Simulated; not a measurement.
# Ge4Zr2, PBE: a self-consistent calculation at fixed positions

Program: an electronic-structure code (development build), plane waves with its own PAW datasets. The cell matches entry 2310672 of the Crystallography Open Database, at 0.998 times its volume per atom.

## Input

Lengths are in Å, energies in eV and positions fractional. Keys for the starting density, mixing and convergence are left out.

```yaml
crystal:
  lattice:
    - [3.787232, 0.0, 0.0]
    - [1.893616, -7.483413, 0.0]
    - [0.0, 0.0, -3.758547]
  atoms:
    - { symbol: Ge, position: [0.75, 0.5, 0.75] }
    - { symbol: Ge, position: [0.25, 0.5, 0.25] }
    - { symbol: Zr, position: [0.106, 0.788, 0.75] }
    - { symbol: Zr, position: [0.894, 0.212, 0.25] }
    - { symbol: Ge, position: [0.441, 0.118, 0.75] }
    - { symbol: Ge, position: [0.559, 0.882, 0.25] }
kpoints:
  mp_grid: { grid: [5, 3, 5], shift: [0.0, 0.5, 0.5] }
magnetization:
  spin_polarized: false
scf:
  occupations: { method: fermi_dirac, width: 0.0844 }
  lower_state_search: "off"
hamiltonian:
  pseudopotentials: { kind: paw }
  xc: pbe
basis:
  ecutwfc: 420
```

## Result

- Free energy: -25551.1528 eV per cell, -4258.5255 eV per atom (its zero depends on the PAW datasets)
- Energy extrapolated to zero smearing: -25551.1265 eV per cell
- Valence electrons: 80
- k-points at the start of the run: 24
- Spin: not polarised

Electrons near each atom are the smooth valence density's integral over a sphere (radii in Å: Ge 1.40, Zr 1.40). The spheres may overlap, only waves up to 11 Å⁻¹ are summed, and the values aren't ionic charges.

| Atom | Electrons |
|---|---|
| Ge 1 | 13.11 |
| Ge 2 | 13.11 |
| Zr 3 | 10.17 |
| Zr 4 | 10.17 |
| Ge 5 | 13.21 |
| Ge 6 | 13.21 |

Long-wave Fourier components of the smooth valence density, as its integral over the cell times exp(-iG·r), in electrons:

| h k l | d, Å | Re | Im |
|---|---|---|---|
| 0 1 0 | 7.483 | -1.88 | 0.00 |
| 0 2 0 | 3.742 | 10.3 | 0.00 |
| 1 0 0 | 3.671 | -8.51 | 0.00 |
| 1 1 0 | 3.671 | -8.51 | 0.00 |
| 0 1 1 | 3.359 | 0.90 | 0.00 |
| 0 1 -1 | 3.359 | -0.90 | 0.00 |
| 1 2 0 | 3.017 | -13.5 | 0.00 |
| 1 -1 0 | 3.017 | -13.5 | 0.00 |
| 0 2 1 | 2.652 | 13.3 | 0.00 |
| 0 2 -1 | 2.652 | -13.3 | 0.00 |
| 1 0 1 | 2.626 | -5.25 | 0.00 |
| 1 0 -1 | 2.626 | 5.25 | 0.00 |
| 1 1 1 | 2.626 | 5.25 | 0.00 |
| 1 1 -1 | 2.626 | -5.25 | 0.00 |

This state isn't known to be the ground state.
